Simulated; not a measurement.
# Ho2B4C4, PBE: a self-consistent calculation at fixed positions

Program: an electronic-structure code (development build), plane waves with its own PAW datasets. The cell is a known structure type with other elements put in, at an estimated volume. It was generated, and needn't be a real material.

## Input

Lengths are in Å, energies in eV and positions fractional. Keys for the starting density, mixing and convergence are left out.

```yaml
crystal:
  lattice:
    - [5.35809814, 0.0, 0.0]
    - [0.0, 5.35809814, 0.0]
    - [0.0, 0.0, 3.47100291]
  atoms:
    - { symbol: Ho, position: [0.0, 0.0, 0.0] }
    - { symbol: Ho, position: [0.5, 0.5, 0.0] }
    - { symbol: B, position: [0.3629, 0.8629, 0.5] }
    - { symbol: B, position: [0.1371, 0.3629, 0.5] }
    - { symbol: B, position: [0.6371, 0.1371, 0.5] }
    - { symbol: B, position: [0.8629, 0.6371, 0.5] }
    - { symbol: C, position: [0.1618, 0.6618, 0.5] }
    - { symbol: C, position: [0.3382, 0.1618, 0.5] }
    - { symbol: C, position: [0.8382, 0.3382, 0.5] }
    - { symbol: C, position: [0.6618, 0.8382, 0.5] }
kpoints:
  mp_grid: { grid: [4, 4, 5], shift: [0.0, 0.0, 0.5] }
magnetization:
  spin_polarized: true
scf:
  occupations: { method: fermi_dirac }
hamiltonian:
  pseudopotentials: { kind: paw }
  xc: pbe
basis:
  ecutwfc: 420
```

## Result

- Free energy: -24270.3219 eV per cell, -2427.0322 eV per atom (its zero depends on the PAW datasets)
- Energy extrapolated to zero smearing: -24270.2309 eV per cell
- Valence electrons: 70
- k-points at the start of the run: 42 (the crystal's symmetry wasn't imposed)
- Spin: collinear
- Total spin moment of the cell: about 7.2 μB

Electrons near each atom are the smooth valence density's integral over a sphere (radii in Å: Ho 1.40, B 1.15, C 1.06). The spheres may overlap, only waves up to 11 Å⁻¹ are summed, and the values aren't ionic charges. The spin moments are the program's own, from other spheres that don't overlap.

| Atom | Electrons | Spin moment, μB |
|---|---|---|
| Ho 1 | 19.03 | 3.56 |
| Ho 2 | 19.03 | 3.56 |
| B 3 | 3.82 | 0.00 |
| B 4 | 3.82 | 0.00 |
| B 5 | 3.82 | 0.00 |
| B 6 | 3.82 | 0.00 |
| C 7 | 4.32 | 0.00 |
| C 8 | 4.32 | 0.00 |
| C 9 | 4.32 | 0.00 |
| C 10 | 4.32 | 0.00 |

Long-wave Fourier components of the smooth valence density, as its integral over the cell times exp(-iG·r), in electrons:

| h k l | d, Å | Re | Im |
|---|---|---|---|
| 1 1 0 | 3.789 | 24.7 | 0.00 |
| 1 -1 0 | 3.789 | 24.7 | 0.00 |
| 0 0 1 | 3.471 | 12.0 | 0.00 |
| 0 2 0 | 2.679 | 20.1 | 0.00 |
| 2 0 0 | 2.679 | 20.1 | 0.00 |
| 1 1 1 | 2.559 | 28.0 | 0.00 |
| 1 1 -1 | 2.559 | 28.0 | 0.00 |
| 1 -1 1 | 2.559 | 28.0 | 0.00 |
| 1 -1 -1 | 2.559 | 28.0 | 0.00 |
| 1 2 0 | 2.396 | -2.88 | 0.00 |
| 1 -2 0 | 2.396 | 2.87 | 0.00 |
| 2 1 0 | 2.396 | 2.88 | 0.00 |
| 2 -1 0 | 2.396 | -2.87 | 0.00 |
| 0 2 1 | 2.121 | 23.1 | 0.00 |

This state isn't known to be the ground state. An open f shell has many self-consistent states, and a run often ends in a higher one.
